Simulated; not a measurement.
# La4B4Al7Ru8, r2SCAN: a self-consistent calculation at fixed positions

Program: an electronic-structure code (development build), plane waves with its own PAW datasets. The cell is a crystal's, with a point defect. It was generated, and needn't be a real material.

## Input

Lengths are in Å, energies in eV and positions fractional. Keys for the starting density, mixing and convergence are left out.

```yaml
crystal:
  lattice:
    - [4.117637, 4.275858, -5.920903]
    - [-4.282663, 4.067545, 5.643238]
    - [4.126452, -0.269182, 5.727259]
  atoms:
    - { symbol: La, position: [0.624353, 0.378319, 0.733399] }
    - { symbol: La, position: [0.100703, 0.874685, 0.745592] }
    - { symbol: La, position: [0.864985, 0.094834, 0.25887] }
    - { symbol: La, position: [0.3659, 0.612442, 0.27023] }
    - { symbol: B, position: [0.979967, 0.978828, 0.996981] }
    - { symbol: B, position: [0.517075, 0.524329, 0.976475] }
    - { symbol: B, position: [0.753092, 0.252946, 0.495676] }
    - { symbol: B, position: [0.240621, 0.749027, 0.455943] }
    - { symbol: Al, position: [0.808753, 0.694273, 0.353711] }
    - { symbol: Al, position: [0.086204, 0.468832, 0.880762] }
    - { symbol: Al, position: [0.57622, 0.959441, 0.88127] }
    - { symbol: Al, position: [0.433824, 0.058004, 0.116791] }
    - { symbol: Al, position: [0.937884, 0.552039, 0.113961] }
    - { symbol: Al, position: [0.186743, 0.317971, 0.633481] }
    - { symbol: Al, position: [0.71281, 0.814421, 0.636561] }
    - { symbol: Ru, position: [0.235525, 0.246373, 0.971604] }
    - { symbol: Ru, position: [0.758047, 0.745428, 0.009668] }
    - { symbol: Ru, position: [0.506313, 0.985622, 0.508507] }
    - { symbol: Ru, position: [0.006957, 0.490817, 0.501229] }
    - { symbol: Ru, position: [0.626804, 0.378741, 0.258123] }
    - { symbol: Ru, position: [0.124562, 0.89088, 0.25974] }
    - { symbol: Ru, position: [0.846801, 0.125751, 0.757941] }
    - { symbol: Ru, position: [0.373713, 0.636308, 0.735251] }
kpoints:
  mp_grid: { grid: [3, 3, 3], shift: [0.0, 0.0, 0.5] }
magnetization:
  spin_polarized: false
scf:
  occupations: { method: fermi_dirac }
  lower_state_search: "off"
hamiltonian:
  pseudopotentials: { kind: paw }
  xc: r2scan
basis:
  ecutwfc: 500
```

## Result

- Free energy: -76602.7662 eV per cell, -3330.5551 eV per atom (its zero depends on the PAW datasets)
- Energy extrapolated to zero smearing: -76602.5602 eV per cell
- Valence electrons: 205
- k-points at the start of the run: 14
- Spin: not polarised

Electrons near each atom are the smooth valence density's integral over a sphere (radii in Å: La 1.40, B 1.15, Al 1.40, Ru 1.40). The spheres may overlap, only waves up to 11 Å⁻¹ are summed, and the values aren't ionic charges.

| Atom | Electrons |
|---|---|
| La 1 | 8.19 |
| La 2 | 8.24 |
| La 3 | 8.23 |
| La 4 | 8.22 |
| B 5 | 3.29 |
| B 6 | 3.09 |
| B 7 | 3.26 |
| B 8 | 3.29 |
| Al 9 | 2.63 |
| Al 10 | 2.40 |
| Al 11 | 2.53 |
| Al 12 | 2.23 |
| Al 13 | 2.28 |
| Al 14 | 2.66 |
| Al 15 | 2.45 |
| Ru 16 | 15.31 |
| Ru 17 | 15.88 |
| Ru 18 | 15.41 |
| Ru 19 | 15.54 |
| Ru 20 | 15.36 |
| Ru 21 | 15.47 |
| Ru 22 | 15.58 |
| Ru 23 | 15.50 |

Long-wave Fourier components of the smooth valence density, as its integral over the cell times exp(-iG·r), in electrons:

| h k l | d, Å | Re | Im |
|---|---|---|---|
| 1 0 0 | 7.117 | 2.47 | 5.40 |
| 0 1 0 | 7.077 | 0.87 | 4.15 |
| 1 -1 0 | 6.788 | -0.74 | 4.41 |
| 0 0 1 | 6.692 | -2.87 | 3.84 |
| 1 -1 -1 | 5.745 | 87.3 | -1.48 |
| 1 0 -1 | 5.533 | 1.28 | 3.26 |
| 0 1 1 | 5.132 | 6.23 | -1.74 |
| 0 1 -1 | 4.631 | -1.48 | -1.95 |
| 1 0 1 | 4.407 | 4.43 | -0.84 |
| 1 1 0 | 4.162 | 23.0 | 2.07 |
| 1 -1 1 | 4.160 | 22.7 | -5.10 |
| 2 -1 -1 | 4.012 | -6.11 | 3.16 |
| 2 -1 0 | 3.986 | 5.39 | -3.09 |
| 1 -2 0 | 3.966 | 0.17 | -1.94 |

This state isn't known to be the ground state.
